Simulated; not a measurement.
# Gd2Sb2, PBE: a self-consistent calculation at fixed positions

Program: an electronic-structure code (development build), plane waves with its own PAW datasets. The cell is strained, with displaced atoms. It was generated, and needn't be a real material.

## Input

Lengths are in Å, energies in eV and positions fractional. Keys for the starting density, mixing and convergence are left out.

```yaml
crystal:
  lattice:
    - [-3.160686, 0.024638, 3.155059]
    - [3.147448, -0.020461, 3.141821]
    - [-0.045099, 6.336948, 0.004177]
  atoms:
    - { symbol: Gd, position: [0.010912, 0.024381, 0.01424] }
    - { symbol: Gd, position: [0.479928, 0.499804, 0.491834] }
    - { symbol: Sb, position: [0.995403, 0.986309, 0.524788] }
    - { symbol: Sb, position: [0.517633, 0.490156, 0.996307] }
kpoints:
  mp_grid: { grid: [4, 4, 3], shift: [0.5, 0.0, 0.0] }
magnetization:
  spin_polarized: false
scf:
  occupations: { method: fermi_dirac }
  lower_state_search: "off"
hamiltonian:
  pseudopotentials: { kind: paw }
  xc: pbe
basis:
  ecutwfc: 420
```

## Result

- Free energy: -31623.5804 eV per cell, -7905.8951 eV per atom (its zero depends on the PAW datasets)
- Energy extrapolated to zero smearing: -31622.7092 eV per cell
- Valence electrons: 66
- k-points at the start of the run: 24
- Spin: not polarised

Electrons near each atom are the smooth valence density's integral over a sphere (radii in Å: Gd 1.40, Sb 1.40). The spheres may overlap, only waves up to 11 Å⁻¹ are summed, and the values aren't ionic charges.

| Atom | Electrons |
|---|---|
| Gd 1 | 15.80 |
| Gd 2 | 15.79 |
| Sb 3 | 13.24 |
| Sb 4 | 13.24 |

Long-wave Fourier components of the smooth valence density, as the integral over the cell of the density times exp(-iG·r), in electrons:

| h k l | d, Å | Re | Im |
|---|---|---|---|
| 0 0 1 | 6.337 | 0.12 | 0.17 |
| 1 0 0 | 4.466 | 0.14 | -1.03 |
| 0 1 0 | 4.447 | -0.18 | -1.82 |
| 1 0 1 | 3.669 | 3.39 | 2.47 |
| 0 1 -1 | 3.656 | 3.86 | -4.29 |
| 1 0 -1 | 3.631 | 3.82 | 0.65 |
| 0 1 1 | 3.624 | 3.27 | -2.44 |
| 0 0 2 | 3.168 | 39.9 | -3.25 |
| 1 -1 0 | 3.154 | 40.1 | 0.15 |
| 1 1 0 | 3.148 | 39.9 | -0.40 |
| 1 -1 1 | 2.840 | 0.25 | -1.28 |
| 1 1 1 | 2.821 | -0.31 | -4.69 |
| 1 1 -1 | 2.818 | 0.22 | -4.90 |
| 1 -1 -1 | 2.808 | -0.24 | -1.45 |

This state isn't known to be the ground state. Spin polarisation was switched off, and a magnetic state may lie much lower.
